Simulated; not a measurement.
# Cd2Pr, PBE +U: a self-consistent calculation at fixed positions

Program: an electronic-structure code (development build), plane waves with its own PAW datasets. The cell is strained, with displaced atoms. It was generated, and needn't be a real material.

## Input

Lengths are in Å, energies in eV and positions fractional. Keys for the starting density, mixing and convergence are left out.

```yaml
crystal:
  lattice:
    - [4.959671, -0.086717, 0.003776]
    - [-2.554935, 4.382643, 0.070253]
    - [0.002579, 0.056905, 3.391266]
  atoms:
    - { symbol: Cd, position: [0.320075, 0.660292, 0.458917] }
    - { symbol: Cd, position: [0.677971, 0.336868, 0.553831] }
    - { symbol: Pr, position: [0.987034, 0.954261, 0.978504], spin: 2.6 }
kpoints:
  mp_grid: { grid: [4, 4, 5], shift: [0.0, 0.5, 0.5] }
magnetization:
  spin_polarized: true
  magnetic_field: 30.34
scf:
  occupations: { method: cold, width: 0.0289 }
hamiltonian:
  pseudopotentials: { kind: paw }
  xc: pbe
  hubbard: { projectors: atomic, sites: [{ species: Pr, l: f, u_eff: 4.73 }] }
basis:
  ecutwfc: 420
```

## Result

- Free energy: -23443.5133 eV per cell, -7814.5044 eV per atom (its zero depends on the PAW datasets)
- Energy extrapolated to zero smearing: -23443.5134 eV per cell
- Valence electrons: 53
- k-points at the start of the run: 40
- Spin: collinear
- Total spin moment of the cell: about 2.4 μB

Electrons near each atom are the smooth valence density's integral over a sphere (radii in Å: Cd 1.40, Pr 1.40). The spheres may overlap, only waves up to 11 Å⁻¹ are summed, and the values aren't ionic charges. The spin moments are the program's own, from other spheres that don't overlap.

| Atom | Electrons | Spin moment, μB |
|---|---|---|
| Cd 1 | 18.86 | 0.00 |
| Cd 2 | 18.87 | 0.00 |
| Pr 3 | 10.44 | 2.17 |

Eigenvalues of the Hubbard occupation matrices (spin up; spin down):

- Pr 3 4f: 0.01 0.01 0.01 0.01 0.01 1.00 1.00; 0.00 0.01 0.01 0.01 0.01 0.01 0.01

Long-wave Fourier components of the smooth valence density, as its integral over the cell times exp(-iG·r), in electrons:

| h k l | d, Å | Re | Im |
|---|---|---|---|
| 1 -1 0 | 4.370 | -9.43 | -1.68 |
| 0 1 0 | 4.335 | -9.19 | 2.23 |
| 1 0 0 | 4.240 | -5.82 | 0.58 |
| 0 0 1 | 3.390 | -21.4 | 1.99 |
| 0 1 1 | 2.715 | 23.1 | 1.32 |
| 1 -1 -1 | 2.698 | 11.1 | -1.31 |
| 1 0 1 | 2.672 | 8.13 | 0.87 |
| 1 -1 1 | 2.659 | 23.3 | -1.11 |
| 0 1 -1 | 2.628 | 10.6 | 0.96 |
| 1 0 -1 | 2.624 | 20.9 | 0.51 |
| 1 -2 0 | 2.536 | 27.3 | -2.27 |
| 2 -1 0 | 2.479 | 26.9 | -0.43 |
| 1 1 0 | 2.460 | 26.5 | 1.78 |
| 2 -2 0 | 2.185 | -5.62 | -1.20 |

This state isn't known to be the ground state. An open f shell has many self-consistent states, and a run often ends in a higher one.
